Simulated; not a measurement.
# Sr2NaF6Ti, a composed functional: a self-consistent calculation at fixed positions

Program: an electronic-structure code (development build), plane waves with its own PAW datasets. The cell is a known structure type with other elements put in, at an estimated volume. It was generated, and needn't be a real material.

## Input

Lengths are in Å, energies in eV and positions fractional. Keys for the starting density, mixing and convergence are left out.

```yaml
crystal:
  lattice:
    - [0.0, 4.18260806, 4.18260806]
    - [4.18260806, 0.0, 4.18260806]
    - [4.18260806, 4.18260806, 0.0]
  atoms:
    - { symbol: Sr, position: [0.25, 0.25, 0.25] }
    - { symbol: Sr, position: [0.75, 0.75, 0.75] }
    - { symbol: Na, position: [0.5, 0.5, 0.5] }
    - { symbol: F, position: [0.76, 0.24, 0.24] }
    - { symbol: F, position: [0.24, 0.76, 0.24] }
    - { symbol: F, position: [0.24, 0.76, 0.76] }
    - { symbol: F, position: [0.76, 0.24, 0.76] }
    - { symbol: F, position: [0.24, 0.24, 0.76] }
    - { symbol: F, position: [0.76, 0.76, 0.24] }
    - { symbol: Ti, position: [0.0, 0.0, 0.0] }
kpoints:
  mp_grid: { grid: [4, 4, 4], shift: [0.0, 0.0, 0.0] }
magnetization:
  spin_polarized: false
scf:
  occupations: { method: fermi_dirac }
  lower_state_search: "off"
hamiltonian:
  pseudopotentials: { kind: paw }
  xc: { exchange: r2scan, correlation: pbesol }
basis:
  ecutwfc: 500
```

## Result

- Free energy: -16002.6150 eV per cell, -1600.2615 eV per atom (its zero depends on the PAW datasets)
- Energy extrapolated to zero smearing: -16002.3933 eV per cell
- Valence electrons: 83
- k-points at the start of the run: 8
- Spin: not polarised

Electrons near each atom are the smooth valence density's integral over a sphere (radii in Å: Sr 1.40, Na 1.40, F 0.96, Ti 1.40). The spheres may overlap, only waves up to 11 Å⁻¹ are summed, and the values aren't ionic charges.

| Atom | Electrons |
|---|---|
| Sr 1 | 7.96 |
| Sr 2 | 7.96 |
| Na 3 | 8.73 |
| F 4 | 6.77 |
| F 5 | 6.77 |
| F 6 | 6.77 |
| F 7 | 6.77 |
| F 8 | 6.77 |
| F 9 | 6.77 |
| Ti 10 | 11.66 |

Long-wave Fourier components of the smooth valence density, as its integral over the cell times exp(-iG·r), in electrons:

| h k l | d, Å | Re | Im |
|---|---|---|---|
| 0 0 1 | 4.830 | 4.23 | 0.00 |
| 0 1 0 | 4.830 | 4.23 | 0.00 |
| 1 0 0 | 4.830 | 4.23 | 0.00 |
| 1 1 1 | 4.830 | 4.23 | 0.00 |
| 0 1 1 | 4.183 | 16.6 | 0.00 |
| 1 0 1 | 4.183 | 16.6 | 0.00 |
| 1 1 0 | 4.183 | 16.6 | 0.00 |
| 0 1 -1 | 2.958 | 12.2 | 0.00 |
| 1 0 -1 | 2.958 | 12.2 | 0.00 |
| 1 1 2 | 2.958 | 12.2 | 0.00 |
| 1 2 1 | 2.958 | 12.2 | 0.00 |
| 1 -1 0 | 2.958 | 12.2 | 0.00 |
| 2 1 1 | 2.958 | 12.2 | 0.00 |
| 0 1 2 | 2.522 | -0.40 | 0.00 |

This state isn't known to be the ground state.
